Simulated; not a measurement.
# B2Os3Lu, a composed functional: a self-consistent calculation at fixed positions

Program: an electronic-structure code (development build), plane waves with its own PAW datasets. The cell matches entry 1510750 of the Crystallography Open Database, at 0.993 times its volume per atom.

## Input

Lengths are in Å, energies in eV and positions fractional. Keys for the starting density, mixing and convergence are left out.

```yaml
crystal:
  lattice:
    - [5.441709, 0.0, 0.0]
    - [-2.720855, 4.71266, 0.0]
    - [0.0, 0.0, 3.056535]
  atoms:
    - { symbol: B, position: [0.3333, 0.6667, 0.0] }
    - { symbol: B, position: [0.6666, 0.3333, 0.0] }
    - { symbol: Os, position: [0.5, 0.0, 0.5] }
    - { symbol: Os, position: [0.5, 0.5, 0.5] }
    - { symbol: Os, position: [0.0, 0.5, 0.5] }
    - { symbol: Lu, position: [0.0, 0.0, 0.0] }
kpoints:
  mp_grid: { grid: [2, 2, 4], shift: [0, 0, 0] }
magnetization:
  spin_polarized: false
scf:
  occupations: { method: fermi_dirac }
hamiltonian:
  pseudopotentials: { kind: paw }
  xc: { exchange: pbesol, correlation: pbesol, exx: { coeff: 0.304 } }
basis:
  ecutwfc: 420
```

## Result

The hybrid ran on the mesh above. Its free energy and density were then corrected to a 4×4×6 mesh, by adding the change that a PBEsol run showed between the two meshes.

- Free energy: -48843.6204 eV per cell, -8140.6034 eV per atom (its zero depends on the PAW datasets)
- Valence electrons: 79
- k-points at the start of the run: 9
- Spin: not polarised

Electrons near each atom are the smooth valence density's integral over a sphere (radii in Å: B 1.15, Os 1.40, Lu 1.40). The spheres may overlap, only waves up to 11 Å⁻¹ are summed, and the values aren't ionic charges.

| Atom | Electrons |
|---|---|
| B 1 | 3.33 |
| B 2 | 3.33 |
| Os 3 | 15.29 |
| Os 4 | 15.30 |
| Os 5 | 15.30 |
| Lu 6 | 22.92 |

Long-wave Fourier components of the smooth valence density, as its integral over the cell times exp(-iG·r), in electrons:

| h k l | d, Å | Re | Im |
|---|---|---|---|
| 0 1 0 | 4.713 | 6.24 | 0.00 |
| 1 -1 0 | 4.713 | 6.24 | 0.00 |
| 1 0 0 | 4.713 | 6.24 | 0.00 |
| 0 0 1 | 3.057 | -7.53 | 0.00 |
| 1 1 0 | 2.721 | 10.1 | 0.00 |
| 1 -2 0 | 2.721 | 10.1 | 0.00 |
| 2 -1 0 | 2.721 | 10.1 | 0.00 |
| 0 1 1 | 2.564 | 22.0 | 0.00 |
| 0 1 -1 | 2.564 | 22.0 | 0.00 |
| 1 0 1 | 2.564 | 22.0 | 0.00 |
| 1 0 -1 | 2.564 | 22.0 | 0.00 |
| 1 -1 1 | 2.564 | 22.0 | 0.00 |
| 1 -1 -1 | 2.564 | 22.0 | 0.00 |
| 0 2 0 | 2.356 | 33.7 | 0.00 |

This state isn't known to be the ground state.
